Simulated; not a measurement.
# Na2Er2O4, r2SCAN +U: a self-consistent calculation at fixed positions

Program: an electronic-structure code (development build), plane waves with its own PAW datasets. The cell matches entry 1533716 of the Crystallography Open Database, at 0.968 times its volume per atom.

## Input

Lengths are in Å, energies in eV and positions fractional. Keys for the starting density, mixing and convergence are left out.

```yaml
crystal:
  lattice:
    - [0.0, 1.93262089, 10.94274147]
    - [-1.6737063, -0.96632033, 10.94274147]
    - [1.6737063, -0.96632033, 10.94274147]
  atoms:
    - { symbol: Na, position: [0.25, 0.25, 0.25], spin: 0.0 }
    - { symbol: Na, position: [0.75, 0.75, 0.75], spin: 0.0 }
    - { symbol: Er, position: [0.0, 0.0, 0.0], spin: 3.0 }
    - { symbol: Er, position: [0.5, 0.5, 0.5], spin: -3.0 }
    - { symbol: O, position: [0.132, 0.132, 0.132], spin: 0.0 }
    - { symbol: O, position: [0.632, 0.632, 0.632], spin: 0.0 }
    - { symbol: O, position: [0.368, 0.368, 0.368], spin: 0.0 }
    - { symbol: O, position: [0.868, 0.868, 0.868], spin: 0.0 }
kpoints:
  mp_grid: { grid: [6, 6, 6], shift: [0.5, 0.5, 0.5] }
magnetization:
  spin_polarized: true
scf:
  occupations: { method: fermi_dirac }
hamiltonian:
  pseudopotentials: { kind: paw }
  xc: r2scan
  hubbard:
    projectors: all-electron-ortho-atomic
    sites:
      - { species: Er, l: f, u_eff: 3.44 }
      - { species: O, l: p, u_eff: 6.62 }
basis:
  ecutwfc: 500
```

## Result

- Free energy: -29454.7076 eV per cell, -3681.8385 eV per atom (its zero depends on the PAW datasets)
- Energy extrapolated to zero smearing: -29454.7076 eV per cell
- Valence electrons: 86
- k-points at the start of the run: 108 (the crystal's symmetry wasn't imposed)
- Spin: collinear
- Total spin moment of the cell: about 0.0 μB

Electrons near each atom are the smooth valence density's integral over a sphere (radii in Å: Na 1.40, Er 1.40, O 0.95). The spheres may overlap, only waves up to 11 Å⁻¹ are summed, and the values aren't ionic charges. The spin moments are the program's own, from other spheres that don't overlap.

| Atom | Electrons | Spin moment, μB |
|---|---|---|
| Na 1 | 8.35 | 0.00 |
| Na 2 | 8.35 | 0.00 |
| Er 3 | 20.04 | 2.97 |
| Er 4 | 20.04 | -2.97 |
| O 5 | 5.85 | 0.01 |
| O 6 | 5.85 | -0.01 |
| O 7 | 5.85 | -0.01 |
| O 8 | 5.85 | 0.01 |

Long-wave Fourier components of the smooth valence density, as the integral over the cell of the density times exp(-iG·r), in electrons:

| h k l | d, Å | Re | Im |
|---|---|---|---|
| 2 2 2 | 5.471 | 27.5 | 0.00 |
| 1 0 1 | 2.855 | 13.1 | 0.00 |
| 1 1 0 | 2.855 | 13.1 | 0.00 |
| 0 1 1 | 2.855 | 13.1 | 0.00 |
| 4 4 4 | 2.736 | 24.8 | 0.00 |
| 1 1 2 | 2.733 | 22.5 | 0.00 |
| 1 2 1 | 2.733 | 22.5 | 0.00 |
| 2 1 1 | 2.733 | 22.5 | 0.00 |
| 3 2 3 | 2.368 | 50.5 | 0.00 |
| 3 3 2 | 2.368 | 50.5 | 0.00 |
| 2 3 3 | 2.368 | 50.5 | 0.00 |
| 3 3 4 | 2.173 | 4.97 | 0.00 |
| 3 4 3 | 2.173 | 4.97 | 0.00 |
| 4 3 3 | 2.173 | 4.98 | 0.00 |

This state isn't known to be the ground state. An open f shell has many self-consistent states, and a run often ends in a higher one.
